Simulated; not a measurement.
# Rh3, a composed functional: a self-consistent calculation at fixed positions

Program: an electronic-structure code (development build), plane waves with its own PAW datasets. The cell is a known structure type with other elements put in, then strained and with its atoms displaced. It was generated, and needn't be a real material.

## Input

Lengths are in Å, energies in eV and positions fractional. Keys for the starting density, mixing and convergence are left out.

```yaml
crystal:
  lattice:
    - [-0.001361, 3.578593, 0.006556]
    - [3.593738, -0.001361, 0.000227]
    - [1.795919, 1.780817, -4.227037]
  atoms:
    - { symbol: Rh, position: [0.737614, 0.230589, 0.496664] }
    - { symbol: Rh, position: [0.284832, 0.747358, 0.463115] }
    - { symbol: Rh, position: [0.017169, 0.990628, 0.0095] }
kpoints:
  mp_grid: { grid: [4, 3, 3], shift: [0, 0, 0] }
magnetization:
  spin_polarized: false
scf:
  occupations: { method: fermi_dirac }
hamiltonian:
  pseudopotentials: { kind: paw }
  xc:
    exchange: pbe
    correlation: pbe
    exx: { coeff: 0.259, omega: 0.131 }
basis:
  ecutwfc: 420
```

## Result

The hybrid ran on the mesh above. Its free energy and density were then corrected to a 5×5×4 mesh, by adding the change that a PBE run showed between the two meshes.

- Free energy: -19211.7210 eV per cell, -6403.9070 eV per atom (its zero depends on the PAW datasets)
- Valence electrons: 51
- k-points at the start of the run: 19
- Spin: not polarised

Electrons near each atom are the smooth valence density's integral over a sphere (radii in Å: Rh 1.40). The spheres may overlap, only waves up to 11 Å⁻¹ are summed, and the values aren't ionic charges.

| Atom | Electrons |
|---|---|
| Rh 1 | 16.30 |
| Rh 2 | 16.33 |
| Rh 3 | 16.01 |

Long-wave Fourier components of the smooth valence density, as its integral over the cell times exp(-iG·r), in electrons:

| h k l | d, Å | Re | Im |
|---|---|---|---|
| 0 0 1 | 4.230 | -12.9 | -4.16 |
| 0 1 0 | 3.308 | 12.6 | 0.77 |
| 0 1 1 | 3.308 | 12.6 | 0.21 |
| 1 0 0 | 3.300 | 7.97 | -0.98 |
| 1 0 1 | 3.292 | 12.2 | -1.86 |
| 1 -1 0 | 2.537 | -8.89 | 1.00 |
| 1 1 1 | 2.535 | -8.85 | -3.26 |
| 1 0 -1 | 2.219 | 11.5 | -1.12 |
| 0 1 -1 | 2.219 | 5.18 | 1.07 |
| 0 1 2 | 2.219 | 5.34 | -1.27 |
| 1 0 2 | 2.211 | 8.33 | -1.59 |
| 1 -1 -1 | 2.178 | 21.7 | -4.68 |
| 1 1 0 | 2.177 | 22.3 | -0.40 |
| 1 -1 1 | 2.173 | 22.4 | -1.89 |

This state isn't known to be the ground state.
